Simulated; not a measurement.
# Pb4Au2, r2SCAN: a self-consistent calculation at fixed positions

Program: an electronic-structure code (development build), plane waves with its own PAW datasets. The cell is a known structure type with other elements put in, at an estimated volume. It was generated, and needn't be a real material.

## Input

Lengths are in Å, energies in eV and positions fractional. Keys for the starting density, mixing and convergence are left out.

```yaml
crystal:
  lattice:
    - [-3.471441, 3.471441, 2.956478]
    - [3.471441, -3.471441, 2.956478]
    - [3.471441, 3.471441, -2.956478]
  atoms:
    - { symbol: Pb, position: [0.658, 0.158, 0.816] }
    - { symbol: Pb, position: [0.158, 0.342, 0.5] }
    - { symbol: Pb, position: [0.342, 0.842, 0.184] }
    - { symbol: Pb, position: [0.842, 0.658, 0.5] }
    - { symbol: Au, position: [0.25, 0.25, 0.0] }
    - { symbol: Au, position: [0.75, 0.75, 0.0] }
kpoints:
  mp_grid: { grid: [4, 4, 4], shift: [0.5, 0.5, 0.5] }
magnetization:
  spin_polarized: false
scf:
  occupations: { method: fermi_dirac }
  lower_state_search: "off"
hamiltonian:
  pseudopotentials: { kind: paw }
  xc: r2scan
basis:
  ecutwfc: 500
```

## Result

- Free energy: -74010.4925 eV per cell, -12335.0821 eV per atom (its zero depends on the PAW datasets)
- Energy extrapolated to zero smearing: -74010.4481 eV per cell
- Valence electrons: 94
- k-points at the start of the run: 11
- Spin: not polarised

Electrons near each atom are the smooth valence density's integral over a sphere (radii in Å: Pb 1.40, Au 1.40). The spheres may overlap, only waves up to 11 Å⁻¹ are summed, and the values aren't ionic charges.

| Atom | Electrons |
|---|---|
| Pb 1 | 12.05 |
| Pb 2 | 12.05 |
| Pb 3 | 12.05 |
| Pb 4 | 12.05 |
| Au 5 | 17.92 |
| Au 6 | 17.92 |

Long-wave Fourier components of the smooth valence density, as its integral over the cell times exp(-iG·r), in electrons:

| h k l | d, Å | Re | Im |
|---|---|---|---|
| 0 0 1 | 4.909 | 18.6 | 0.00 |
| 1 -1 0 | 4.909 | 18.6 | 0.00 |
| 1 -1 1 | 3.471 | 12.5 | 0.00 |
| 1 -1 -1 | 3.471 | 12.5 | 0.00 |
| 1 1 -1 | 2.957 | 6.28 | 0.00 |
| 0 1 1 | 2.749 | 20.8 | 0.00 |
| 0 1 -2 | 2.749 | -20.8 | 0.00 |
| 1 0 1 | 2.749 | -20.8 | 0.00 |
| 1 0 -2 | 2.749 | 20.8 | 0.00 |
| 1 -2 0 | 2.749 | -20.8 | 0.00 |
| 1 -2 1 | 2.749 | 20.8 | 0.00 |
| 2 -1 0 | 2.749 | 20.8 | 0.00 |
| 2 -1 -1 | 2.749 | -20.8 | 0.00 |
| 0 2 -1 | 2.533 | -27.1 | 0.00 |

This state isn't known to be the ground state.
